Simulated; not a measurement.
# LaF, r2SCAN: a self-consistent calculation at fixed positions

Program: an electronic-structure code (development build), plane waves with its own PAW datasets. The cell is a known structure type with other elements put in, then strained and with its atoms displaced. It was generated, and needn't be a real material.

## Input

Lengths are in Å, energies in eV and positions fractional. Keys for the starting density, mixing and convergence are left out.

```yaml
crystal:
  lattice:
    - [1.902004, 3.08354, -0.035098]
    - [-1.63296, 2.928207, -0.047064]
    - [0.012281, -0.048684, 3.838425]
  atoms:
    - { symbol: La, position: [0.309076, 0.250752, 0.505546] }
    - { symbol: F, position: [0.071195, 0.972996, 0.990329] }
kpoints:
  mp_grid: { grid: [6, 6, 5], shift: [0.0, 0.0, 0.0] }
magnetization:
  spin_polarized: false
scf:
  occupations: { method: fermi_dirac }
  lower_state_search: "off"
hamiltonian:
  pseudopotentials: { kind: paw }
  xc: r2scan
basis:
  ecutwfc: 500
```

## Result

- Free energy: -7076.2659 eV per cell, -3538.1329 eV per atom (its zero depends on the PAW datasets)
- Energy extrapolated to zero smearing: -7076.2439 eV per cell
- Valence electrons: 18
- k-points at the start of the run: 92
- Spin: not polarised

Electrons near each atom are the smooth valence density's integral over a sphere (radii in Å: La 1.40, F 0.96). The spheres may overlap, only waves up to 11 Å⁻¹ are summed, and the values aren't ionic charges.

| Atom | Electrons |
|---|---|
| La 1 | 8.36 |
| F 2 | 6.73 |

Long-wave Fourier components of the smooth valence density, as its integral over the cell times exp(-iG·r), in electrons:

| h k l | d, Å | Re | Im |
|---|---|---|---|
| 0 0 1 | 3.837 | 0.05 | 0.58 |
| 1 0 0 | 3.163 | 3.49 | -6.39 |
| 1 1 0 | 2.996 | 1.62 | -0.19 |
| 0 1 0 | 2.927 | 5.24 | -2.80 |
| 1 0 -1 | 2.449 | 5.15 | 0.06 |
| 1 0 1 | 2.433 | 5.53 | 0.48 |
| 1 1 -1 | 2.393 | 6.79 | -2.36 |
| 0 1 -1 | 2.350 | 4.66 | 2.81 |
| 1 1 1 | 2.332 | 6.66 | -1.88 |
| 0 1 1 | 2.305 | 4.64 | 3.21 |
| 0 0 2 | 1.919 | 5.18 | 0.38 |
| 2 1 0 | 1.808 | 3.27 | -1.70 |
| 1 -1 0 | 1.762 | 3.55 | -2.29 |
| 1 2 0 | 1.675 | 3.36 | 0.16 |

This state isn't known to be the ground state.
